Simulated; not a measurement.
# Ge2PrFe2, r2SCAN: a self-consistent calculation at fixed positions

Program: an electronic-structure code (development build), plane waves with its own PAW datasets. The cell is a known structure type with other elements put in, at an estimated volume. It was generated, and needn't be a real material.

## Input

Lengths are in Å, energies in eV and positions fractional. Keys for the starting density, mixing and convergence are left out.

```yaml
crystal:
  lattice:
    - [0.0, 4.08576453, 0.0]
    - [4.08576453, 0.0, 0.0]
    - [2.04288177, 2.04288177, -5.14292022]
  atoms:
    - { symbol: Ge, position: [0.372, 0.372, 0.256] }
    - { symbol: Ge, position: [0.628, 0.628, 0.744] }
    - { symbol: Pr, position: [0.0, 0.0, 0.0] }
    - { symbol: Fe, position: [0.75, 0.25, 0.5] }
    - { symbol: Fe, position: [0.25, 0.75, 0.5] }
kpoints:
  mp_grid: { grid: [5, 5, 4], shift: [0.0, 0.0, 0.0] }
magnetization:
  spin_polarized: false
scf:
  occupations: { method: fermi_dirac }
  lower_state_search: standard
hamiltonian:
  pseudopotentials: { kind: paw }
  xc: r2scan
basis:
  ecutwfc: 500
```

## Result

- Free energy: -24526.2290 eV per cell, -4905.2458 eV per atom (its zero depends on the PAW datasets)
- Energy extrapolated to zero smearing: -24526.0400 eV per cell
- Valence electrons: 73
- k-points at the start of the run: 33
- Spin: not polarised

Electrons near each atom are the smooth valence density's integral over a sphere (radii in Å: Ge 1.40, Pr 1.40, Fe 1.40). The spheres may overlap, only waves up to 11 Å⁻¹ are summed, and the values aren't ionic charges.

| Atom | Electrons |
|---|---|
| Ge 1 | 13.36 |
| Ge 2 | 13.36 |
| Pr 3 | 10.44 |
| Fe 4 | 15.83 |
| Fe 5 | 15.83 |

Long-wave Fourier components of the smooth valence density, as its integral over the cell times exp(-iG·r), in electrons:

| h k l | d, Å | Re | Im |
|---|---|---|---|
| 0 0 1 | 5.143 | -19.9 | 0.00 |
| 0 1 0 | 3.797 | -7.75 | 0.00 |
| 0 1 1 | 3.797 | -7.75 | 0.00 |
| 1 0 0 | 3.797 | -7.75 | 0.00 |
| 1 0 1 | 3.797 | -7.75 | 0.00 |
| 1 1 1 | 2.889 | 1.72 | 0.00 |
| 1 -1 0 | 2.889 | 1.72 | 0.00 |
| 0 1 2 | 2.626 | 17.8 | 0.00 |
| 0 1 -1 | 2.626 | 17.8 | 0.00 |
| 1 0 -1 | 2.626 | 17.8 | 0.00 |
| 1 0 2 | 2.626 | 17.8 | 0.00 |
| 0 0 2 | 2.571 | 7.26 | 0.00 |
| 1 1 0 | 2.519 | 23.9 | 0.00 |
| 1 -1 1 | 2.519 | 23.9 | 0.00 |

This state isn't known to be the ground state.
